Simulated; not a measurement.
# Na3Sc, a composed functional: a self-consistent calculation at fixed positions

Program: an electronic-structure code (development build), plane waves with its own PAW datasets. The cell is a known structure type with other elements put in, then strained and with its atoms displaced. It was generated, and needn't be a real material.

## Input

Lengths are in Å, energies in eV and positions fractional. Keys for the starting density, mixing and convergence are left out.

```yaml
crystal:
  lattice:
    - [3.881869, -0.005394, -0.004476]
    - [-1.945606, 3.393185, 0.003709]
    - [-1.950455, 1.135883, 6.942821]
  atoms:
    - { symbol: Na, position: [0.924828, 0.965644, 0.985516] }
    - { symbol: Sc, position: [0.503461, 0.535214, 0.484145] }
    - { symbol: Na, position: [0.258576, 0.82053, 0.729328] }
    - { symbol: Na, position: [0.735557, 0.249889, 0.238737] }
kpoints:
  mp_grid: { grid: [5, 5, 3], shift: [0.0, 0.0, 0.0] }
magnetization:
  spin_polarized: false
scf:
  occupations: { method: fermi_dirac, width: 0.0266 }
  lower_state_search: "off"
hamiltonian:
  pseudopotentials: { kind: paw }
  xc: { exchange: { b88: 0.27, pbe: 0.73 }, correlation: pbe }
basis:
  ecutwfc: 420
```

## Result

- Free energy: -6594.7633 eV per cell, -1648.6908 eV per atom (its zero depends on the PAW datasets)
- Energy extrapolated to zero smearing: -6594.7565 eV per cell
- Valence electrons: 38
- k-points at the start of the run: 38
- Spin: not polarised

Electrons near each atom are the smooth valence density's integral over a sphere (radii in Å: Na 1.40, Sc 1.40). The spheres may overlap, only waves up to 11 Å⁻¹ are summed, and the values aren't ionic charges.

| Atom | Electrons |
|---|---|
| Na 1 | 8.36 |
| Sc 2 | 9.43 |
| Na 3 | 8.50 |
| Na 4 | 8.50 |

Long-wave Fourier components of the smooth valence density, as its integral over the cell times exp(-iG·r), in electrons:

| h k l | d, Å | Re | Im |
|---|---|---|---|
| 0 0 1 | 6.940 | -1.90 | -0.26 |
| 0 0 2 | 3.470 | 0.07 | -0.13 |
| 0 1 0 | 3.346 | 3.16 | 2.28 |
| 1 -1 -1 | 3.331 | -1.47 | 0.24 |
| 1 0 0 | 3.321 | -1.52 | 3.25 |
| 0 1 1 | 3.225 | -0.22 | 2.86 |
| 1 -1 0 | 3.206 | -0.01 | -0.15 |
| 1 0 -1 | 3.203 | -0.62 | 2.83 |
| 0 1 -1 | 2.840 | 23.8 | -5.00 |
| 1 -1 -2 | 2.834 | 25.1 | 0.98 |
| 1 0 1 | 2.824 | 24.0 | 5.41 |
| 0 1 2 | 2.630 | -1.89 | 2.58 |
| 1 0 -2 | 2.619 | 2.09 | 2.71 |
| 1 -1 1 | 2.618 | 2.57 | 1.20 |

This state isn't known to be the ground state.
